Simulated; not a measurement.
# MnNaK2F6, PBE +U: a self-consistent calculation at fixed positions

Program: an electronic-structure code (development build), plane waves with its own PAW datasets. The cell is a known structure type with other elements put in, at an estimated volume. It was generated, and needn't be a real material.

## Input

Lengths are in Å, energies in eV and positions fractional. Keys for the starting density, mixing and convergence are left out.

```yaml
crystal:
  lattice:
    - [0.0, 4.22133142, 4.22133142]
    - [4.22133142, 0.0, 4.22133142]
    - [4.22133142, 4.22133142, 0.0]
  atoms:
    - { symbol: Mn, position: [0.0, 0.0, 0.0], spin: 4.0 }
    - { symbol: Na, position: [0.5, 0.5, 0.5] }
    - { symbol: K, position: [0.25, 0.25, 0.25] }
    - { symbol: K, position: [0.75, 0.75, 0.75] }
    - { symbol: F, position: [0.773610358, 0.226389642, 0.226389642] }
    - { symbol: F, position: [0.226389642, 0.773610358, 0.773610358] }
    - { symbol: F, position: [0.226389642, 0.773610358, 0.226389642] }
    - { symbol: F, position: [0.773610358, 0.226389642, 0.773610358] }
    - { symbol: F, position: [0.226389642, 0.226389642, 0.773610358] }
    - { symbol: F, position: [0.773610358, 0.773610358, 0.226389642] }
kpoints:
  mp_grid: { grid: [4, 4, 4], shift: [0.0, 0.0, 0.0] }
magnetization:
  spin_polarized: true
scf:
  occupations: { method: fermi_dirac }
hamiltonian:
  pseudopotentials: { kind: paw }
  xc: pbe
  hubbard:
    projectors: all-electron-ortho-atomic
    sites: [{ species: Mn, l: d, u_eff: 3.28 }]
basis:
  ecutwfc: 420
```

## Result

- Free energy: -13319.9352 eV per cell, -1331.9935 eV per atom (its zero depends on the PAW datasets)
- Energy extrapolated to zero smearing: -13319.9308 eV per cell
- Valence electrons: 84
- k-points at the start of the run: 36 (the crystal's symmetry wasn't imposed)
- Spin: collinear
- Total spin moment of the cell: about 4.0 μB

Electrons near each atom are the smooth valence density's integral over a sphere (radii in Å: Mn 1.40, Na 1.40, K 1.40, F 0.96). The spheres may overlap, only waves up to 11 Å⁻¹ are summed, and the values aren't ionic charges. The spin moments are the program's own, from other spheres that don't overlap.

| Atom | Electrons | Spin moment, μB |
|---|---|---|
| Mn 1 | 15.31 | 3.30 |
| Na 2 | 8.40 | 0.00 |
| K 3 | 7.80 | 0.00 |
| K 4 | 7.80 | 0.00 |
| F 5 | 6.74 | 0.05 |
| F 6 | 6.74 | 0.05 |
| F 7 | 6.74 | 0.05 |
| F 8 | 6.74 | 0.05 |
| F 9 | 6.71 | -0.02 |
| F 10 | 6.71 | -0.02 |

Eigenvalues of the Hubbard occupation matrices (spin up; spin down):

- Mn 1 3d: 0.35 0.99 1.00 1.00 1.00; 0.07 0.07 0.07 0.17 0.20

Long-wave Fourier components of the smooth valence density, as the integral over the cell of the density times exp(-iG·r), in electrons:

| h k l | d, Å | Re | Im |
|---|---|---|---|
| 0 0 1 | 4.874 | 10.5 | 0.00 |
| 0 1 0 | 4.874 | 10.5 | 0.00 |
| 1 0 0 | 4.874 | 10.5 | 0.00 |
| 1 1 1 | 4.874 | 10.5 | 0.00 |
| 0 1 1 | 4.221 | 19.6 | 0.00 |
| 1 0 1 | 4.221 | 19.6 | 0.00 |
| 1 1 0 | 4.221 | 19.8 | 0.00 |
| 0 1 -1 | 2.985 | 16.8 | 0.00 |
| 1 0 -1 | 2.985 | 16.8 | 0.00 |
| 1 1 2 | 2.985 | 16.7 | 0.00 |
| 1 2 1 | 2.985 | 16.8 | 0.00 |
| 1 -1 0 | 2.985 | 16.7 | 0.00 |
| 2 1 1 | 2.985 | 16.8 | 0.00 |
| 0 1 2 | 2.546 | 1.59 | 0.00 |

This state isn't known to be the ground state.
